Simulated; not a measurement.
# Os4Lu2, PBE: a self-consistent calculation at fixed positions

Program: an electronic-structure code (development build), plane waves with its own PAW datasets. The cell is a known structure type with other elements put in, at an estimated volume. It was generated, and needn't be a real material.

## Input

Lengths are in Å, energies in eV and positions fractional. Keys for the starting density, mixing and convergence are left out.

```yaml
crystal:
  lattice:
    - [0.0, 3.741787, 3.741787]
    - [3.741787, 0.0, 3.741787]
    - [3.741787, 3.741787, 0.0]
  atoms:
    - { symbol: Os, position: [0.625, 0.625, 0.625] }
    - { symbol: Os, position: [0.125, 0.625, 0.625] }
    - { symbol: Os, position: [0.625, 0.625, 0.125] }
    - { symbol: Os, position: [0.625, 0.125, 0.625] }
    - { symbol: Lu, position: [0.0, 0.0, 0.0] }
    - { symbol: Lu, position: [0.25, 0.25, 0.25] }
kpoints:
  mp_grid: { grid: [4, 4, 4], shift: [0.0, 0.0, 0.0] }
magnetization:
  spin_polarized: false
scf:
  occupations: { method: fermi_dirac, width: 0.0612 }
  lower_state_search: "off"
hamiltonian:
  pseudopotentials: { kind: paw }
  xc: pbe
basis:
  ecutwfc: 420
```

## Result

- Free energy: -75004.7454 eV per cell, -12500.7909 eV per atom (its zero depends on the PAW datasets)
- Energy extrapolated to zero smearing: -75004.6952 eV per cell
- Valence electrons: 114
- k-points at the start of the run: 8
- Spin: not polarised

Electrons near each atom are the smooth valence density's integral over a sphere (radii in Å: Os 1.40, Lu 1.40). The spheres may overlap, only waves up to 11 Å⁻¹ are summed, and the values aren't ionic charges.

| Atom | Electrons |
|---|---|
| Os 1 | 15.07 |
| Os 2 | 15.07 |
| Os 3 | 15.07 |
| Os 4 | 15.07 |
| Lu 5 | 23.03 |
| Lu 6 | 23.03 |

Long-wave Fourier components of the smooth valence density, as the integral over the cell of the density times exp(-iG·r), in electrons:

| h k l | d, Å | Re | Im |
|---|---|---|---|
| 0 0 1 | 4.321 | 3.43 | -3.43 |
| 0 1 0 | 4.321 | 3.43 | -3.43 |
| 1 0 0 | 4.321 | 3.43 | -3.43 |
| 1 1 1 | 4.321 | 3.43 | 3.43 |
| 0 1 -1 | 2.646 | 31.6 | 0.00 |
| 1 0 -1 | 2.646 | 31.6 | 0.00 |
| 1 1 2 | 2.646 | 31.6 | 0.00 |
| 1 -1 0 | 2.646 | 31.6 | 0.00 |
| 1 2 1 | 2.646 | 31.6 | 0.00 |
| 2 1 1 | 2.646 | 31.6 | 0.00 |
| 0 1 2 | 2.256 | 22.9 | 22.9 |
| 0 2 1 | 2.256 | 22.9 | 22.9 |
| 1 0 2 | 2.256 | 22.9 | 22.9 |
| 1 1 -1 | 2.256 | 22.9 | -22.9 |

This state isn't known to be the ground state.
